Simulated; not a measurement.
# Si2PtLa, PBEsol: a self-consistent calculation at fixed positions

Program: an electronic-structure code (development build), plane waves with its own PAW datasets. The cell is a crystal's, with a point defect. It was generated, and needn't be a real material.

## Input

Lengths are in Å, energies in eV and positions fractional. Keys for the starting density, mixing and convergence are left out.

```yaml
crystal:
  lattice:
    - [-0.011822, 4.308867, 0.001844]
    - [4.348669, -0.011822, -0.010823]
    - [2.18083, 2.146409, -4.968987]
  atoms:
    - { symbol: Si, position: [0.367428, 0.357065, 0.187764] }
    - { symbol: Si, position: [0.63656, 0.573223, 0.771629] }
    - { symbol: Pt, position: [0.726603, 0.210938, 0.510498] }
    - { symbol: La, position: [0.053526, 0.998287, 0.989011] }
kpoints:
  mp_grid: { grid: [5, 5, 4], shift: [0.0, 0.5, 0.5] }
magnetization:
  spin_polarized: false
scf:
  occupations: { method: fermi_dirac }
  lower_state_search: "off"
hamiltonian:
  pseudopotentials: { kind: paw }
  xc: pbesol
basis:
  ecutwfc: 420
```

## Result

- Free energy: -19789.9733 eV per cell, -4947.4933 eV per atom (its zero depends on the PAW datasets)
- Energy extrapolated to zero smearing: -19789.9379 eV per cell
- Valence electrons: 37
- k-points at the start of the run: 50
- Spin: not polarised

Electrons near each atom are the smooth valence density's integral over a sphere (radii in Å: Si 1.40, Pt 1.40, La 1.40). The spheres may overlap, only waves up to 11 Å⁻¹ are summed, and the values aren't ionic charges.

| Atom | Electrons |
|---|---|
| Si 1 | 3.51 |
| Si 2 | 3.57 |
| Pt 3 | 16.98 |
| La 4 | 8.23 |

Long-wave Fourier components of the smooth valence density, as the integral over the cell of the density times exp(-iG·r), in electrons:

| h k l | d, Å | Re | Im |
|---|---|---|---|
| 0 0 1 | 4.964 | -6.23 | 1.65 |
| 0 1 1 | 3.991 | 0.52 | 12.5 |
| 0 1 0 | 3.976 | 6.18 | -13.6 |
| 1 0 0 | 3.954 | 0.94 | 11.2 |
| 1 0 1 | 3.951 | 3.27 | -15.2 |
| 1 -1 0 | 3.069 | -4.97 | -0.82 |
| 1 1 1 | 3.052 | -4.50 | -3.82 |
| 0 1 2 | 2.640 | 4.35 | -8.71 |
| 0 1 -1 | 2.627 | 0.55 | 8.70 |
| 1 0 -1 | 2.626 | 5.43 | -10.4 |
| 1 0 2 | 2.624 | 3.01 | 8.73 |
| 1 -1 -1 | 2.615 | 12.4 | -1.63 |
| 1 -1 1 | 2.606 | 12.8 | -2.46 |
| 1 1 2 | 2.604 | 12.6 | 2.15 |

This state isn't known to be the ground state.
